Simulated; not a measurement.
# Cu2Ca4Co2, PBE0: a self-consistent calculation at fixed positions

Program: an electronic-structure code (development build), plane waves with its own PAW datasets. The cell is a known structure type with other elements put in, at an estimated volume. It was generated, and needn't be a real material.

## Input

Lengths are in Å, energies in eV and positions fractional. Keys for the starting density, mixing and convergence are left out.

```yaml
crystal:
  lattice:
    - [3.44863, 0.0, 0.0]
    - [1.724315, -9.863552, 0.0]
    - [0.0, 0.0, -4.851711]
  atoms:
    - { symbol: Cu, position: [0.03863, 0.92274, 0.75] }
    - { symbol: Cu, position: [0.96137, 0.07726, 0.25] }
    - { symbol: Ca, position: [0.21876, 0.56248, 0.75] }
    - { symbol: Ca, position: [0.78124, 0.43752, 0.25] }
    - { symbol: Co, position: [0.80094, 0.39812, 0.75] }
    - { symbol: Co, position: [0.19906, 0.60188, 0.25] }
    - { symbol: Ca, position: [0.37994, 0.24012, 0.75] }
    - { symbol: Ca, position: [0.62006, 0.75988, 0.25] }
kpoints:
  mp_grid: { grid: [3, 1, 2], shift: [0, 0, 0] }
magnetization:
  spin_polarized: false
scf:
  occupations: { method: gaussian, width: 0.0483 }
hamiltonian:
  pseudopotentials: { kind: paw }
  xc: pbe0
basis:
  ecutwfc: 420
```

## Result

The hybrid ran on the mesh above. Its free energy and density were then corrected to a 5×2×4 mesh, by adding the change that a PBE run showed between the two meshes.

- Free energy: -30759.4738 eV per cell, -3844.9342 eV per atom (its zero depends on the PAW datasets)
- Valence electrons: 112
- k-points at the start of the run: 4
- Spin: not polarised

Electrons near each atom are the smooth valence density's integral over a sphere (radii in Å: Cu 1.40, Ca 1.40, Co 1.39). The spheres may overlap, only waves up to 11 Å⁻¹ are summed, and the values aren't ionic charges.

| Atom | Electrons |
|---|---|
| Cu 1 | 18.11 |
| Cu 2 | 18.11 |
| Ca 3 | 9.06 |
| Ca 4 | 9.06 |
| Co 5 | 17.21 |
| Co 6 | 17.21 |
| Ca 7 | 8.78 |
| Ca 8 | 8.78 |

Long-wave Fourier components of the smooth valence density, as its integral over the cell times exp(-iG·r), in electrons:

| h k l | d, Å | Re | Im |
|---|---|---|---|
| 0 1 0 | 9.864 | -9.93 | 0.00 |
| 0 2 0 | 4.932 | 23.8 | 0.00 |
| 0 1 1 | 4.354 | 11.1 | 0.00 |
| 0 1 -1 | 4.354 | -11.1 | 0.00 |
| 0 2 1 | 3.459 | -41.5 | 0.00 |
| 0 2 -1 | 3.459 | 41.5 | 0.00 |
| 1 0 0 | 3.397 | 31.9 | 0.00 |
| 1 1 0 | 3.397 | 31.9 | 0.00 |
| 0 3 0 | 3.288 | 5.80 | 0.00 |
| 1 2 0 | 3.054 | 1.66 | 0.00 |
| 1 -1 0 | 3.054 | 1.68 | 0.00 |
| 1 0 1 | 2.783 | 1.09 | 0.00 |
| 1 0 -1 | 2.783 | -1.09 | 0.00 |
| 1 1 1 | 2.783 | -1.10 | 0.00 |

This state isn't known to be the ground state.
